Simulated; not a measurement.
# LaO6N3, PBE: a self-consistent calculation at fixed positions

Program: an electronic-structure code (development build), plane waves with its own PAW datasets. The cell is strained, with displaced atoms. It was generated, and needn't be a real material.

## Input

Lengths are in Å, energies in eV and positions fractional. Keys for the starting density, mixing and convergence are left out.

```yaml
crystal:
  lattice:
    - [5.380541, 3.087287, 1.35165]
    - [-5.415964, 3.132108, 1.388788]
    - [0.021105, -6.228637, 1.390981]
  atoms:
    - { symbol: La, position: [0.286681, 0.285966, 0.288949] }
    - { symbol: O, position: [0.55686, 0.154649, 0.148639] }
    - { symbol: O, position: [0.155092, 0.553664, 0.160628] }
    - { symbol: O, position: [0.148953, 0.142818, 0.565904] }
    - { symbol: O, position: [0.603675, 0.860842, 0.849993] }
    - { symbol: O, position: [0.865051, 0.610972, 0.866598] }
    - { symbol: O, position: [0.84864, 0.855749, 0.593973] }
    - { symbol: "N", position: [0.441234, 0.88786, 0.881975] }
    - { symbol: "N", position: [0.882599, 0.424062, 0.880053] }
    - { symbol: "N", position: [0.879037, 0.879575, 0.422853] }
kpoints:
  mp_grid: { grid: [5, 5, 5], shift: [0.0, 0.5, 0.5] }
magnetization:
  spin_polarized: false
scf:
  occupations: { method: fermi_dirac }
  lower_state_search: "off"
hamiltonian:
  pseudopotentials: { kind: paw }
  xc: pbe
basis:
  ecutwfc: 420
```

## Result

- Free energy: -10800.2130 eV per cell, -1080.0213 eV per atom (its zero depends on the PAW datasets)
- Energy extrapolated to zero smearing: -10800.2114 eV per cell
- Valence electrons: 62
- k-points at the start of the run: 63
- Spin: not polarised

Electrons near each atom are the smooth valence density's integral over a sphere (radii in Å: La 1.40, O 0.95, N 1.02). The spheres may overlap, only waves up to 11 Å⁻¹ are summed, and the values aren't ionic charges.

| Atom | Electrons |
|---|---|
| La 1 | 8.09 |
| O 2 | 5.85 |
| O 3 | 5.82 |
| O 4 | 6.05 |
| O 5 | 6.10 |
| O 6 | 5.91 |
| O 7 | 6.01 |
| N 8 | 6.02 |
| N 9 | 5.65 |
| N 10 | 6.20 |

Long-wave Fourier components of the smooth valence density, as its integral over the cell times exp(-iG·r), in electrons:

| h k l | d, Å | Re | Im |
|---|---|---|---|
| 0 1 -1 | 5.412 | 4.75 | -1.47 |
| 1 -1 0 | 5.398 | 5.29 | 0.38 |
| 1 0 -1 | 5.374 | 5.21 | 0.34 |
| 0 1 0 | 3.786 | 4.46 | 2.41 |
| 0 0 1 | 3.784 | 3.78 | 2.19 |
| 1 0 0 | 3.765 | 3.84 | 2.68 |
| 1 -2 1 | 3.127 | -11.2 | 3.27 |
| 1 1 -2 | 3.113 | -8.16 | 4.12 |
| 2 -1 -1 | 3.104 | -9.77 | -3.35 |
| 1 -1 -1 | 3.103 | -19.5 | -0.29 |
| 1 -1 1 | 3.094 | -20.1 | -0.36 |
| 1 1 -1 | 3.087 | -20.2 | 0.72 |
| 0 2 -2 | 2.706 | 14.4 | -0.06 |
| 2 -2 0 | 2.699 | 13.6 | -0.52 |

This state isn't known to be the ground state.
